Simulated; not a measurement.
# Na4O8Co2Ge2, a composed functional: a self-consistent calculation at fixed positions

Program: an electronic-structure code (development build), plane waves with its own PAW datasets. The cell is strained, with displaced atoms. It was generated, and needn't be a real material.

## Input

Lengths are in Å, energies in eV and positions fractional. Keys for the starting density, mixing and convergence are left out.

```yaml
crystal:
  lattice:
    - [5.366699, 0.004618, 0.004837]
    - [0.005194, 7.252152, 0.000575]
    - [0.005089, 0.00045, 5.654634]
  atoms:
    - { symbol: Na, position: [0.479586, 0.254413, 0.29987] }
    - { symbol: Na, position: [0.995812, 0.733187, 0.694164] }
    - { symbol: O, position: [0.9171, 0.226522, 0.382318] }
    - { symbol: O, position: [0.400079, 0.718489, 0.585467] }
    - { symbol: O, position: [0.438777, 0.556843, 0.172639] }
    - { symbol: O, position: [0.932096, 0.038146, 0.82596] }
    - { symbol: O, position: [0.373355, 0.965976, 0.221801] }
    - { symbol: O, position: [0.870148, 0.442865, 0.78325] }
    - { symbol: Na, position: [0.024558, 0.508954, 0.178512] }
    - { symbol: Na, position: [0.487782, 0.97453, 0.808238] }
    - { symbol: Co, position: [0.003212, 0.028627, 0.186819] }
    - { symbol: Co, position: [0.520903, 0.489727, 0.842577] }
    - { symbol: O, position: [0.847216, 0.77155, 0.28792] }
    - { symbol: O, position: [0.316792, 0.277913, 0.727741] }
    - { symbol: Ge, position: [0.006707, 0.242892, 0.734373] }
    - { symbol: Ge, position: [0.522153, 0.748247, 0.28302] }
kpoints:
  mp_grid: { grid: [4, 3, 3], shift: [0.5, 0.0, 0.0] }
magnetization:
  spin_polarized: false
scf:
  occupations: { method: fermi_dirac }
  lower_state_search: "off"
hamiltonian:
  pseudopotentials: { kind: paw }
  xc: { exchange: r2scan, correlation: pbe }
basis:
  ecutwfc: 500
```

## Result

- Free energy: -29369.2547 eV per cell, -1835.5784 eV per atom (its zero depends on the PAW datasets)
- Energy extrapolated to zero smearing: -29369.0528 eV per cell
- Valence electrons: 146
- k-points at the start of the run: 18
- Spin: not polarised

Electrons near each atom are the smooth valence density's integral over a sphere (radii in Å: Na 1.40, O 0.95, Co 1.39, Ge 1.40). The spheres may overlap, only waves up to 11 Å⁻¹ are summed, and the values aren't ionic charges.

| Atom | Electrons |
|---|---|
| Na 1 | 8.38 |
| Na 2 | 8.39 |
| O 3 | 5.67 |
| O 4 | 5.70 |
| O 5 | 5.95 |
| O 6 | 5.88 |
| O 7 | 5.73 |
| O 8 | 5.89 |
| Na 9 | 8.44 |
| Na 10 | 8.35 |
| Co 11 | 16.57 |
| Co 12 | 16.57 |
| O 13 | 5.76 |
| O 14 | 5.83 |
| Ge 15 | 15.58 |
| Ge 16 | 15.34 |

Long-wave Fourier components of the smooth valence density, as its integral over the cell times exp(-iG·r), in electrons:

| h k l | d, Å | Re | Im |
|---|---|---|---|
| 0 1 0 | 7.252 | -1.03 | -2.22 |
| 0 0 1 | 5.655 | 7.78 | -1.81 |
| 1 0 0 | 5.367 | 1.23 | -0.61 |
| 0 1 1 | 4.460 | 13.0 | -18.6 |
| 0 1 -1 | 4.459 | -18.0 | 11.5 |
| 1 1 0 | 4.317 | 15.1 | -20.8 |
| 1 -1 0 | 4.311 | 21.0 | 15.7 |
| 1 0 1 | 3.896 | -1.17 | 3.25 |
| 1 0 -1 | 3.889 | -0.73 | -1.64 |
| 0 2 0 | 3.626 | 2.80 | -4.35 |
| 1 1 1 | 3.434 | 8.19 | 0.33 |
| 1 -1 1 | 3.430 | 12.7 | -6.24 |
| 1 1 -1 | 3.429 | 6.52 | 0.44 |
| 1 -1 -1 | 3.426 | 6.02 | -0.21 |

This state isn't known to be the ground state.
